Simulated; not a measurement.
# Se3TeCu2Al2, PBEsol +U: a self-consistent calculation at fixed positions

Program: an electronic-structure code (development build), plane waves with its own PAW datasets. The cell is a crystal's, with a point defect. It was generated, and needn't be a real material.

## Input

Lengths are in Å, energies in eV and positions fractional. Keys for the starting density, mixing and convergence are left out.

```yaml
crystal:
  lattice:
    - [0.036088, 5.615393, 0.095421]
    - [5.556071, 0.036088, -0.04571]
    - [2.84052, 2.732969, -5.548257]
  atoms:
    - { symbol: Se, position: [0.384333, 0.357802, 0.772538] }
    - { symbol: Se, position: [0.627202, 0.152127, 0.238257] }
    - { symbol: Te, position: [0.871627, 0.886454, 0.756345] }
    - { symbol: Se, position: [0.181102, 0.665723, 0.218671] }
    - { symbol: Cu, position: [0.949283, 0.941262, 0.053558], spin: 1, spin_axis: [-0.34433, 0.7265, -0.59468] }
    - { symbol: Cu, position: [0.742482, 0.269615, 0.47009], spin: 1, spin_axis: [0.44677, 0.62141, 0.64362] }
    - { symbol: Al, position: [0.491851, 0.494818, 0.026826] }
    - { symbol: Al, position: [0.2429, 0.675831, 0.519995] }
kpoints:
  mp_grid: { grid: [4, 4, 3], shift: [0.5, 0.5, 0.0] }
magnetization:
  noncollinear: true
  spin_orbit: false
scf:
  occupations: { method: fermi_dirac, width: 0.1341 }
hamiltonian:
  pseudopotentials: { kind: paw }
  xc: pbesol
  hubbard:
    projectors: all-electron-ortho-atomic
    sites: [{ species: Cu, l: d, u_eff: 3.02 }]
basis:
  ecutwfc: 420
```

## Result

- Free energy: -37402.7970 eV per cell, -4675.3496 eV per atom (its zero depends on the PAW datasets)
- Energy extrapolated to zero smearing: -37402.7968 eV per cell
- Valence electrons: 108
- k-points at the start of the run: 48
- Spin: spinor wavefunctions, with every site's spin moment under 0.01 μB

Electrons near each atom are the smooth valence density's integral over a sphere (radii in Å: Se 1.40, Te 1.40, Cu 1.40, Al 1.40). The spheres may overlap, only waves up to 11 Å⁻¹ are summed, and the values aren't ionic charges.

| Atom | Electrons |
|---|---|
| Se 1 | 15.20 |
| Se 2 | 15.33 |
| Te 3 | 14.36 |
| Se 4 | 15.43 |
| Cu 5 | 18.83 |
| Cu 6 | 18.65 |
| Al 7 | 2.67 |
| Al 8 | 2.27 |

Eigenvalues of the Hubbard occupation matrices (spin and orbital together):

- Cu 5 3d: 0.98 0.98 0.98 0.98 0.99 0.99 0.99 0.99 0.99 0.99
- Cu 6 3d: 0.98 0.98 0.98 0.98 0.99 0.99 0.99 0.99 0.99 0.99

Long-wave Fourier components of the smooth valence density, as its integral over the cell times exp(-iG·r), in electrons:

| h k l | d, Å | Re | Im |
|---|---|---|---|
| 0 0 1 | 5.570 | 5.67 | -9.58 |
| 1 0 0 | 5.082 | 8.76 | 18.4 |
| 0 1 1 | 5.005 | 15.8 | 16.8 |
| 1 0 1 | 4.946 | 16.3 | -15.1 |
| 0 1 0 | 4.939 | 13.7 | -11.1 |
| 1 1 1 | 3.975 | -0.72 | -1.02 |
| 1 -1 0 | 3.922 | -0.82 | -4.89 |
| 1 -1 -1 | 3.262 | 29.5 | -40.0 |
| 1 1 0 | 3.254 | 36.5 | 50.9 |
| 1 1 2 | 3.217 | 23.8 | -38.9 |
| 1 -1 1 | 3.155 | 28.0 | 42.0 |
| 1 0 -1 | 3.146 | 10.2 | -9.06 |
| 0 1 2 | 3.111 | 19.8 | -16.2 |
| 0 1 -1 | 3.064 | 11.6 | 23.8 |

This state isn't known to be the ground state.
